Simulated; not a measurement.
# HgPO4, a composed functional: a self-consistent calculation at fixed positions

Program: an electronic-structure code (development build), plane waves with its own PAW datasets. The cell is a known structure type with other elements put in, at an estimated volume. It was generated, and needn't be a real material.

## Input

Lengths are in Å, energies in eV and positions fractional. Keys for the starting density, mixing and convergence are left out.

```yaml
crystal:
  lattice:
    - [-2.541662, 2.541662, 3.458756]
    - [2.541662, -2.541662, 3.458756]
    - [2.541662, 2.541662, -3.458756]
  atoms:
    - { symbol: Hg, position: [0.0, 0.0, 0.0] }
    - { symbol: P, position: [0.25, 0.75, 0.5] }
    - { symbol: O, position: [0.368, 0.3899, 0.4979] }
    - { symbol: O, position: [0.6101, 0.108, 0.9781] }
    - { symbol: O, position: [0.892, 0.8701, 0.5021] }
    - { symbol: O, position: [0.1299, 0.632, 0.0219] }
kpoints:
  mp_grid: { grid: [3, 3, 3], shift: [0, 0, 0] }
magnetization:
  spin_polarized: false
scf:
  occupations: { method: fermi_dirac }
hamiltonian:
  pseudopotentials: { kind: paw }
  xc:
    exchange: pbe
    correlation: pbe
    exx: { coeff: 0.435, omega: 0.117 }
basis:
  ecutwfc: 420
```

## Result

The hybrid ran on the mesh above. Its free energy and density were then corrected to a 5×5×5 mesh, by adding the change that a PBE run showed between the two meshes.

- Free energy: -16831.7079 eV per cell, -2805.2846 eV per atom (its zero depends on the PAW datasets)
- Valence electrons: 49
- k-points at the start of the run: 6
- Spin: not polarised

Electrons near each atom are the smooth valence density's integral over a sphere (radii in Å: Hg 1.40, P 1.39, O 0.95). The spheres may overlap, only waves up to 11 Å⁻¹ are summed, and the values aren't ionic charges.

| Atom | Electrons |
|---|---|
| Hg 1 | 19.09 |
| P 2 | 4.84 |
| O 3 | 5.56 |
| O 4 | 5.56 |
| O 5 | 5.56 |
| O 6 | 5.56 |

Long-wave Fourier components of the smooth valence density, as its integral over the cell times exp(-iG·r), in electrons:

| h k l | d, Å | Re | Im |
|---|---|---|---|
| 0 1 0 | 4.096 | 15.1 | 3.42 |
| 0 1 -1 | 4.096 | 15.1 | -3.42 |
| 1 0 0 | 4.096 | 15.1 | -3.42 |
| 1 0 -1 | 4.096 | 15.1 | 3.42 |
| 0 0 1 | 3.595 | 12.1 | 0.00 |
| 1 -1 0 | 3.595 | 12.1 | 0.00 |
| 1 1 -1 | 3.459 | 10.6 | 0.00 |
| 1 -1 1 | 2.542 | -3.83 | 0.00 |
| 1 -1 -1 | 2.542 | -3.83 | 0.00 |
| 0 2 -1 | 2.492 | 11.4 | -15.2 |
| 1 1 0 | 2.492 | 11.4 | 15.2 |
| 1 1 -2 | 2.492 | 11.4 | 15.2 |
| 2 0 -1 | 2.492 | 11.4 | -15.2 |
| 2 -1 0 | 2.160 | 10.2 | -0.39 |

This state isn't known to be the ground state.
